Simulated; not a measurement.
# Ge2Ca2Mn2, PBE: a self-consistent calculation at fixed positions

Program: an electronic-structure code (development build), plane waves with its own PAW datasets. The cell matches entry 1539711 of the Crystallography Open Database, at 1.004 times its volume per atom.

## Input

Lengths are in Å, energies in eV and positions fractional. Keys for the starting density, mixing and convergence are left out.

```yaml
crystal:
  lattice:
    - [4.243012, 0.0, 0.0]
    - [0.0, 4.243012, 0.0]
    - [0.0, 0.0, 7.207213]
  atoms:
    - { symbol: Ge, position: [0.0, 0.5, 0.721] }
    - { symbol: Ge, position: [0.5, 0.0, 0.279] }
    - { symbol: Ca, position: [0.0, 0.5, 0.165] }
    - { symbol: Ca, position: [0.5, 0.0, 0.835] }
    - { symbol: Mn, position: [0.0, 0.0, 0.0] }
    - { symbol: Mn, position: [0.5, 0.5, 0.0] }
kpoints:
  mp_grid: { grid: [4, 4, 3], shift: [0.0, 0.0, 0.0] }
magnetization:
  spin_polarized: false
scf:
  occupations: { method: fermi_dirac }
  lower_state_search: "off"
hamiltonian:
  pseudopotentials: { kind: paw }
  xc: pbe
basis:
  ecutwfc: 420
```

## Result

- Free energy: -20015.4092 eV per cell, -3335.9015 eV per atom (its zero depends on the PAW datasets)
- Energy extrapolated to zero smearing: -20015.2259 eV per cell
- Valence electrons: 78
- k-points at the start of the run: 12
- Spin: not polarised

Electrons near each atom are the smooth valence density's integral over a sphere (radii in Å: Ge 1.40, Ca 1.40, Mn 1.40). The spheres may overlap, only waves up to 11 Å⁻¹ are summed, and the values aren't ionic charges.

| Atom | Electrons |
|---|---|
| Ge 1 | 12.71 |
| Ge 2 | 12.71 |
| Ca 3 | 9.08 |
| Ca 4 | 9.08 |
| Mn 5 | 14.65 |
| Mn 6 | 14.65 |

Long-wave Fourier components of the smooth valence density, as its integral over the cell times exp(-iG·r), in electrons:

| h k l | d, Å | Re | Im |
|---|---|---|---|
| 0 0 1 | 7.207 | 32.3 | 0.00 |
| 0 1 1 | 3.656 | 0.00 | -9.77 |
| 0 1 -1 | 3.656 | 0.00 | 9.77 |
| 1 0 1 | 3.656 | 0.00 | 9.77 |
| 1 0 -1 | 3.656 | 0.00 | -9.77 |
| 0 0 2 | 3.604 | -2.92 | 0.00 |
| 1 1 0 | 3.000 | -9.58 | 0.00 |
| 1 -1 0 | 3.000 | -9.58 | 0.00 |
| 1 1 1 | 2.770 | 17.7 | 0.00 |
| 1 1 -1 | 2.770 | 17.7 | 0.00 |
| 1 -1 1 | 2.770 | 17.7 | 0.00 |
| 1 -1 -1 | 2.770 | 17.7 | 0.00 |
| 0 1 2 | 2.747 | 0.00 | 15.7 |
| 0 1 -2 | 2.747 | 0.00 | -15.7 |

This state isn't known to be the ground state.
